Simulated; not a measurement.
# Yb2Te2, PBE: a self-consistent calculation at fixed positions

Program: an electronic-structure code (development build), plane waves with its own PAW datasets. The cell matches entry 1010893 of the Crystallography Open Database, at 1.008 times its volume per atom.

## Input

Lengths are in Å, energies in eV and positions fractional. Keys for the starting density, mixing and convergence are left out.

```yaml
crystal:
  lattice:
    - [0.0, 3.17865427, 3.17865427]
    - [3.17865427, 0.0, 3.17865427]
    - [6.35730854, 6.35730854, 0.0]
  atoms:
    - { symbol: Yb, position: [0.0, 0.0, 0.0] }
    - { symbol: Yb, position: [0.0, 0.0, 0.5] }
    - { symbol: Te, position: [0.5, 0.5, 0.25] }
    - { symbol: Te, position: [0.5, 0.5, 0.75] }
kpoints:
  mp_grid: { grid: [5, 5, 3], shift: [0.5, 0.5, 0.0] }
magnetization:
  spin_polarized: true
scf:
  occupations: { method: fermi_dirac }
hamiltonian:
  pseudopotentials: { kind: paw }
  xc: pbe
basis:
  ecutwfc: 420
```

## Result

- Free energy: -41556.1006 eV per cell, -10389.0251 eV per atom (its zero depends on the PAW datasets)
- Energy extrapolated to zero smearing: -41556.0465 eV per cell
- Valence electrons: 80
- k-points at the start of the run: 24
- Spin: collinear, with every site's spin moment under 0.01 μB

Electrons near each atom are the smooth valence density's integral over a sphere (radii in Å: Yb 1.40, Te 1.40). The spheres may overlap, only waves up to 11 Å⁻¹ are summed, and the values aren't ionic charges.

| Atom | Electrons |
|---|---|
| Yb 1 | 22.01 |
| Yb 2 | 22.01 |
| Te 3 | 14.24 |
| Te 4 | 14.24 |

Long-wave Fourier components of the smooth valence density, as its integral over the cell times exp(-iG·r), in electrons:

| h k l | d, Å | Re | Im |
|---|---|---|---|
| 0 0 2 | 3.670 | 14.4 | 0.00 |
| 0 1 0 | 3.670 | 14.4 | 0.00 |
| 1 0 0 | 3.670 | 14.4 | 0.00 |
| 1 1 2 | 3.670 | 14.4 | 0.00 |
| 0 1 2 | 3.179 | 53.8 | 0.00 |
| 1 0 2 | 3.179 | 53.8 | 0.00 |
| 1 1 0 | 3.179 | 53.8 | 0.00 |
| 0 1 -2 | 2.248 | 40.7 | 0.00 |
| 1 0 -2 | 2.248 | 40.7 | 0.00 |
| 1 1 4 | 2.248 | 40.7 | 0.00 |
| 1 2 2 | 2.248 | 40.7 | 0.00 |
| 1 -1 0 | 2.248 | 40.7 | 0.00 |
| 2 1 2 | 2.248 | 40.7 | 0.00 |
| 0 1 4 | 1.917 | 11.7 | 0.00 |

This state isn't known to be the ground state.
